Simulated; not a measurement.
# Cs2Mn2P2F2, r2SCAN +U: a self-consistent calculation at fixed positions

Program: an electronic-structure code (development build), plane waves with its own PAW datasets. The cell is a known structure type with other elements put in, then strained and with its atoms displaced. It was generated, and needn't be a real material.

## Input

Lengths are in Å, energies in eV and positions fractional. Keys for the starting density, mixing and convergence are left out.

```yaml
crystal:
  lattice:
    - [4.53558, 0.023119, 0.016255]
    - [0.023119, 4.457098, -0.050485]
    - [0.036965, -0.114806, 10.151916]
  atoms:
    - { symbol: Cs, position: [0.260754, 0.197052, 0.344993] }
    - { symbol: Cs, position: [0.772487, 0.777274, 0.679095] }
    - { symbol: Mn, position: [0.221593, 0.724578, 0.978972] }
    - { symbol: Mn, position: [0.775978, 0.22969, 0.017413] }
    - { symbol: P, position: [0.739258, 0.795023, 0.177559] }
    - { symbol: P, position: [0.30287, 0.174461, 0.85679] }
    - { symbol: F, position: [0.238813, 0.786863, 0.490105] }
    - { symbol: F, position: [0.735362, 0.285638, 0.507571] }
kpoints:
  mp_grid: { grid: [4, 4, 2], shift: [0.5, 0.5, 0.0] }
magnetization:
  spin_polarized: true
scf:
  occupations: { method: fermi_dirac, width: 0.0695 }
hamiltonian:
  pseudopotentials: { kind: paw }
  xc: r2scan
  hubbard:
    projectors: all-electron-ortho-atomic
    sites: [{ species: Mn, l: d, u_eff: 5.38 }]
basis:
  ecutwfc: 500
```

## Result

- Free energy: -22317.6211 eV per cell, -2789.7026 eV per atom (its zero depends on the PAW datasets)
- Energy extrapolated to zero smearing: -22317.6002 eV per cell
- Valence electrons: 72
- k-points at the start of the run: 16
- Spin: collinear
- Total spin moment of the cell: about 8.0 μB

Electrons near each atom are the smooth valence density's integral over a sphere (radii in Å: Cs 1.40, Mn 1.40, P 1.39, F 0.96). The spheres may overlap, only waves up to 11 Å⁻¹ are summed, and the values aren't ionic charges. The spin moments are the program's own, from other spheres that don't overlap.

| Atom | Electrons | Spin moment, μB |
|---|---|---|
| Cs 1 | 6.73 | -0.04 |
| Cs 2 | 6.70 | -0.01 |
| Mn 3 | 13.77 | 4.42 |
| Mn 4 | 13.73 | 4.53 |
| P 5 | 4.10 | -0.65 |
| P 6 | 4.35 | -0.36 |
| F 7 | 6.69 | -0.09 |
| F 8 | 6.67 | -0.08 |

Long-wave Fourier components of the smooth valence density, as its integral over the cell times exp(-iG·r), in electrons:

| h k l | d, Å | Re | Im |
|---|---|---|---|
| 0 0 1 | 10.150 | 11.3 | 0.29 |
| 0 0 2 | 5.075 | 29.2 | 2.36 |
| 1 0 0 | 4.535 | 3.15 | 0.09 |
| 0 1 0 | 4.456 | 4.64 | 0.22 |
| 1 0 1 | 4.152 | 1.83 | 0.56 |
| 1 0 -1 | 4.129 | 4.86 | -0.08 |
| 0 1 -1 | 4.115 | 5.47 | 0.81 |
| 0 1 1 | 4.046 | -6.08 | -0.73 |
| 1 0 2 | 3.394 | 20.2 | -2.67 |
| 0 1 -2 | 3.387 | -5.00 | -2.68 |
| 0 0 3 | 3.383 | 11.8 | 0.22 |
| 1 0 -2 | 3.369 | -13.1 | -0.60 |
| 0 1 2 | 3.311 | 1.39 | -1.33 |
| 1 1 0 | 3.195 | 21.6 | 1.76 |

This state isn't known to be the ground state.
